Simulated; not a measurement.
# OBiCa3, PBE: a self-consistent calculation at fixed positions

Program: an electronic-structure code (development build), plane waves with its own PAW datasets. The cell is a crystal's, with a point defect. It was generated, and needn't be a real material.

## Input

Lengths are in Å, energies in eV and positions fractional. Keys for the starting density, mixing and convergence are left out.

```yaml
crystal:
  lattice:
    - [4.834611, 0.02618, 0.068389]
    - [0.02618, 4.854399, 0.042763]
    - [0.068389, 0.042763, 4.753115]
  atoms:
    - { symbol: O, position: [0.487937, 0.504774, 0.49916] }
    - { symbol: Bi, position: [0.006604, 0.00805, 0.018974] }
    - { symbol: Ca, position: [0.014613, 0.516622, 0.512261] }
    - { symbol: Ca, position: [0.473713, 0.97298, 0.510255] }
    - { symbol: Ca, position: [0.508443, 0.501302, 0.992318] }
kpoints:
  mp_grid: { grid: [4, 4, 4], shift: [0.0, 0.0, 0.0] }
magnetization:
  spin_polarized: true
scf:
  occupations: { method: gaussian, width: 0.1469 }
hamiltonian:
  pseudopotentials: { kind: paw }
  xc: pbe
basis:
  ecutwfc: 420
```

## Result

- Free energy: -18419.5965 eV per cell, -3683.9193 eV per atom (its zero depends on the PAW datasets)
- Energy extrapolated to zero smearing: -18419.5867 eV per cell
- Valence electrons: 51
- k-points at the start of the run: 36
- Spin: collinear, with every site's spin moment under 0.01 μB

Electrons near each atom are the smooth valence density's integral over a sphere (radii in Å: O 0.95, Bi 1.40, Ca 1.40). The spheres may overlap, only waves up to 11 Å⁻¹ are summed, and the values aren't ionic charges.

| Atom | Electrons |
|---|---|
| O 1 | 5.66 |
| Bi 2 | 13.01 |
| Ca 3 | 8.58 |
| Ca 4 | 8.59 |
| Ca 5 | 8.58 |

Long-wave Fourier components of the smooth valence density, as its integral over the cell times exp(-iG·r), in electrons:

| h k l | d, Å | Re | Im |
|---|---|---|---|
| 0 1 0 | 4.854 | -1.58 | 1.75 |
| 1 0 0 | 4.833 | -1.41 | -2.47 |
| 0 0 1 | 4.751 | -1.57 | 0.04 |
| 1 1 0 | 3.443 | 8.15 | -1.83 |
| 1 0 1 | 3.437 | 7.66 | 0.67 |
| 0 1 1 | 3.425 | 7.51 | -3.68 |
| 1 -1 0 | 3.407 | 7.62 | 0.29 |
| 0 1 -1 | 3.366 | 7.73 | -0.82 |
| 1 0 -1 | 3.341 | 7.36 | 3.13 |
| 1 1 1 | 2.832 | 18.4 | -1.84 |
| 1 -1 1 | 2.779 | 18.6 | -1.96 |
| 1 -1 -1 | 2.759 | 18.4 | 0.75 |
| 1 1 -1 | 2.745 | 17.9 | 0.85 |
| 0 2 0 | 2.427 | 23.4 | -0.34 |

This state isn't known to be the ground state.
